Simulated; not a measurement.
# H4NiHo2, r2SCAN +U: a self-consistent calculation at fixed positions

Program: an electronic-structure code (development build), plane waves with its own PAW datasets. The cell is a known structure type with other elements put in, at an estimated volume. It was generated, and needn't be a real material.

## Input

Lengths are in Å, energies in eV and positions fractional. Keys for the starting density, mixing and convergence are left out.

```yaml
crystal:
  lattice:
    - [-2.70919013, 2.70919013, 3.49572976]
    - [2.70919013, -2.70919013, 3.49572976]
    - [2.70919013, 2.70919013, -3.49572976]
  atoms:
    - { symbol: H, position: [0.214, 0.214, 0.428] }
    - { symbol: H, position: [0.214, 0.786, 0.0] }
    - { symbol: H, position: [0.786, 0.786, 0.572] }
    - { symbol: H, position: [0.786, 0.214, 0.0] }
    - { symbol: Ni, position: [0.0, 0.0, 0.0], spin: 2.0 }
    - { symbol: Ho, position: [0.75, 0.25, 0.5], spin: 4.0 }
    - { symbol: Ho, position: [0.25, 0.75, 0.5], spin: 4.0 }
kpoints:
  mp_grid: { grid: [4, 4, 5], shift: [0.0, 0.0, 0.5] }
magnetization:
  spin_polarized: true
scf:
  occupations: { method: fermi_dirac }
hamiltonian:
  pseudopotentials: { kind: paw }
  xc: r2scan
  hubbard:
    projectors: all-electron-ortho-atomic
    sites:
      - { species: Ho, l: f, u_eff: 6.95 }
      - { species: Ni, l: d, u_eff: 5.83 }
basis:
  ecutwfc: 500
```

## Result

- Free energy: -28572.7613 eV per cell, -4081.8230 eV per atom (its zero depends on the PAW datasets)
- Energy extrapolated to zero smearing: -28572.7353 eV per cell
- Valence electrons: 64
- k-points at the start of the run: 42 (the crystal's symmetry wasn't imposed)
- Spin: collinear
- Total spin moment of the cell: about 7.2 μB

Electrons near each atom are the smooth valence density's integral over a sphere (radii in Å: H 0.66, Ni 1.38, Ho 1.40). The spheres may overlap, only waves up to 11 Å⁻¹ are summed, and the values aren't ionic charges. The spin moments are the program's own, from other spheres that don't overlap.

| Atom | Electrons | Spin moment, μB |
|---|---|---|
| H 1 | 0.67 | -0.01 |
| H 2 | 0.67 | -0.01 |
| H 3 | 0.67 | -0.01 |
| H 4 | 0.67 | -0.01 |
| Ni 5 | 17.97 | 0.74 |
| Ho 6 | 18.94 | 3.02 |
| Ho 7 | 18.94 | 3.02 |

Long-wave Fourier components of the smooth valence density, as its integral over the cell times exp(-iG·r), in electrons:

| h k l | d, Å | Re | Im |
|---|---|---|---|
| 0 1 0 | 4.283 | 16.3 | 0.00 |
| 0 1 -1 | 4.283 | 16.3 | 0.00 |
| 1 0 0 | 4.283 | 16.3 | 0.00 |
| 1 0 -1 | 4.283 | 16.3 | 0.00 |
| 0 0 1 | 3.831 | -16.0 | 0.00 |
| 1 -1 0 | 3.831 | -16.1 | 0.00 |
| 1 1 -1 | 3.496 | -12.3 | 0.00 |
| 1 -1 1 | 2.709 | 36.0 | 0.00 |
| 1 -1 -1 | 2.709 | 36.0 | 0.00 |
| 0 2 -1 | 2.582 | 37.4 | 0.00 |
| 1 1 0 | 2.582 | 37.4 | 0.00 |
| 1 1 -2 | 2.582 | 37.4 | 0.00 |
| 2 0 -1 | 2.582 | 37.4 | 0.00 |
| 0 1 1 | 2.290 | 11.1 | 0.00 |

This state isn't known to be the ground state. An open f shell has many self-consistent states, and a run often ends in a higher one.
